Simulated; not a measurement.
# Ti2O2, a composed functional: a self-consistent calculation at fixed positions

Program: an electronic-structure code (development build), plane waves with its own PAW datasets. The cell is a known structure type with other elements put in, at an estimated volume. It was generated, and needn't be a real material.

## Input

Lengths are in Å, energies in eV and positions fractional. Keys for the starting density, mixing and convergence are left out.

```yaml
crystal:
  lattice:
    - [2.25423, 2.25423, 4.50846]
    - [4.50846, 2.25423, 2.25423]
    - [2.25423, 4.50846, 2.25423]
  atoms:
    - { symbol: Ti, position: [0.0, 0.0, 0.0], spin: 1.0 }
    - { symbol: Ti, position: [0.5, 0.5, 0.5], spin: 1.0 }
    - { symbol: O, position: [0.25, 0.25, 0.25] }
    - { symbol: O, position: [0.75, 0.75, 0.75] }
kpoints:
  mp_grid: { grid: [7, 7, 7], shift: [0.5, 0.5, 0.5] }
magnetization:
  spin_polarized: true
scf:
  occupations: { method: fermi_dirac }
hamiltonian:
  pseudopotentials: { kind: paw }
  xc: { exchange: pbe, correlation: none }
basis:
  ecutwfc: 420
```

## Result

- Free energy: -6070.9847 eV per cell, -1517.7462 eV per atom (its zero depends on the PAW datasets)
- Energy extrapolated to zero smearing: -6070.9419 eV per cell
- Valence electrons: 36
- k-points at the start of the run: 172 (the crystal's symmetry wasn't imposed)
- Spin: collinear
- Total spin moment of the cell: about 0.0 μB

Electrons near each atom are the smooth valence density's integral over a sphere (radii in Å: Ti 1.40, O 0.95). The spheres may overlap, only waves up to 11 Å⁻¹ are summed, and the values aren't ionic charges. The spin moments are the program's own, from other spheres that don't overlap.

| Atom | Electrons | Spin moment, μB |
|---|---|---|
| Ti 1 | 10.96 | -1.02 |
| Ti 2 | 10.96 | 1.02 |
| O 3 | 5.70 | 0.00 |
| O 4 | 5.70 | 0.00 |

Long-wave Fourier components of the smooth valence density, as its integral over the cell times exp(-iG·r), in electrons:

| h k l | d, Å | Re | Im |
|---|---|---|---|
| 0 1 1 | 2.603 | 4.97 | 0.00 |
| 1 0 1 | 2.603 | 4.97 | 0.00 |
| 1 1 0 | 2.603 | 4.97 | 0.00 |
| 2 2 2 | 2.603 | 4.98 | 0.00 |
| 1 1 2 | 2.254 | 18.3 | 0.00 |
| 1 2 1 | 2.254 | 18.3 | 0.00 |
| 2 1 1 | 2.254 | 18.3 | 0.00 |
| 3 3 2 | 1.594 | 10.9 | 0.00 |
| 0 1 -1 | 1.594 | 10.9 | 0.00 |
| 1 0 -1 | 1.594 | 10.9 | 0.00 |
| 1 -1 0 | 1.594 | 10.9 | 0.00 |
| 3 2 3 | 1.594 | 10.9 | 0.00 |
| 2 3 3 | 1.594 | 10.9 | 0.00 |
| 3 4 3 | 1.359 | 1.96 | 0.00 |

This state isn't known to be the ground state.
